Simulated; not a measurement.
# Pb6Tb2, PBE: a self-consistent calculation at fixed positions

Program: an electronic-structure code (development build), plane waves with its own PAW datasets. The cell matches entry 1538899 of the Crystallography Open Database, at 1.041 times its volume per atom.

## Input

Lengths are in Å, energies in eV and positions fractional. Keys for the starting density, mixing and convergence are left out.

```yaml
crystal:
  lattice:
    - [4.87502149, 4.87502149, 0.0]
    - [0.0, 4.87502149, 4.87502149]
    - [4.87502149, 0.0, 4.87502149]
  atoms:
    - { symbol: Pb, position: [0.0, 0.5, 0.0] }
    - { symbol: Pb, position: [0.5, 0.0, 0.5] }
    - { symbol: Pb, position: [0.0, 0.0, 0.5] }
    - { symbol: Pb, position: [0.5, 0.5, 0.0] }
    - { symbol: Pb, position: [0.0, 0.5, 0.5] }
    - { symbol: Pb, position: [0.5, 0.0, 0.0] }
    - { symbol: Tb, position: [0.0, 0.0, 0.0], spin: 6.0 }
    - { symbol: Tb, position: [0.5, 0.5, 0.5], spin: -6.0 }
kpoints:
  mp_grid: { grid: [3, 3, 3], shift: [0.0, 0.0, 0.0] }
magnetization:
  spin_polarized: true
scf:
  occupations: { method: fermi_dirac, width: 0.1127 }
hamiltonian:
  pseudopotentials: { kind: paw }
  xc: pbe
basis:
  ecutwfc: 420
```

## Result

- Free energy: -91329.1404 eV per cell, -11416.1425 eV per atom (its zero depends on the PAW datasets)
- Energy extrapolated to zero smearing: -91328.8706 eV per cell
- Valence electrons: 122
- k-points at the start of the run: 14 (the crystal's symmetry wasn't imposed)
- Spin: collinear
- Total spin moment of the cell: about 0.0 μB

Electrons near each atom are the smooth valence density's integral over a sphere (radii in Å: Pb 1.40, Tb 1.40). The spheres may overlap, only waves up to 11 Å⁻¹ are summed, and the values aren't ionic charges. The spin moments are the program's own, from other spheres that don't overlap.

| Atom | Electrons | Spin moment, μB |
|---|---|---|
| Pb 1 | 12.05 | 0.00 |
| Pb 2 | 12.05 | 0.00 |
| Pb 3 | 12.05 | 0.00 |
| Pb 4 | 12.05 | 0.00 |
| Pb 5 | 12.05 | 0.00 |
| Pb 6 | 12.05 | 0.00 |
| Tb 7 | 16.73 | 5.70 |
| Tb 8 | 16.73 | -5.70 |

Long-wave Fourier components of the smooth valence density, as its integral over the cell times exp(-iG·r), in electrons:

| h k l | d, Å | Re | Im |
|---|---|---|---|
| 0 1 1 | 4.875 | 8.90 | 0.00 |
| 1 0 1 | 4.875 | 8.90 | 0.00 |
| 1 1 0 | 4.875 | 8.90 | 0.00 |
| 1 2 1 | 3.447 | 8.21 | 0.00 |
| 2 1 1 | 3.447 | 8.21 | 0.00 |
| 0 1 -1 | 3.447 | 8.21 | 0.00 |
| 1 0 -1 | 3.447 | 8.21 | 0.00 |
| 1 1 2 | 3.447 | 8.21 | 0.00 |
| 1 -1 0 | 3.447 | 8.21 | 0.00 |
| 0 0 2 | 2.815 | 63.7 | 0.00 |
| 0 2 0 | 2.815 | 63.7 | 0.00 |
| 2 0 0 | 2.815 | 63.7 | 0.00 |
| 2 2 2 | 2.815 | 63.7 | 0.00 |
| 0 2 2 | 2.438 | 54.0 | 0.00 |

This state isn't known to be the ground state. An open f shell has many self-consistent states, and a run often ends in a higher one.
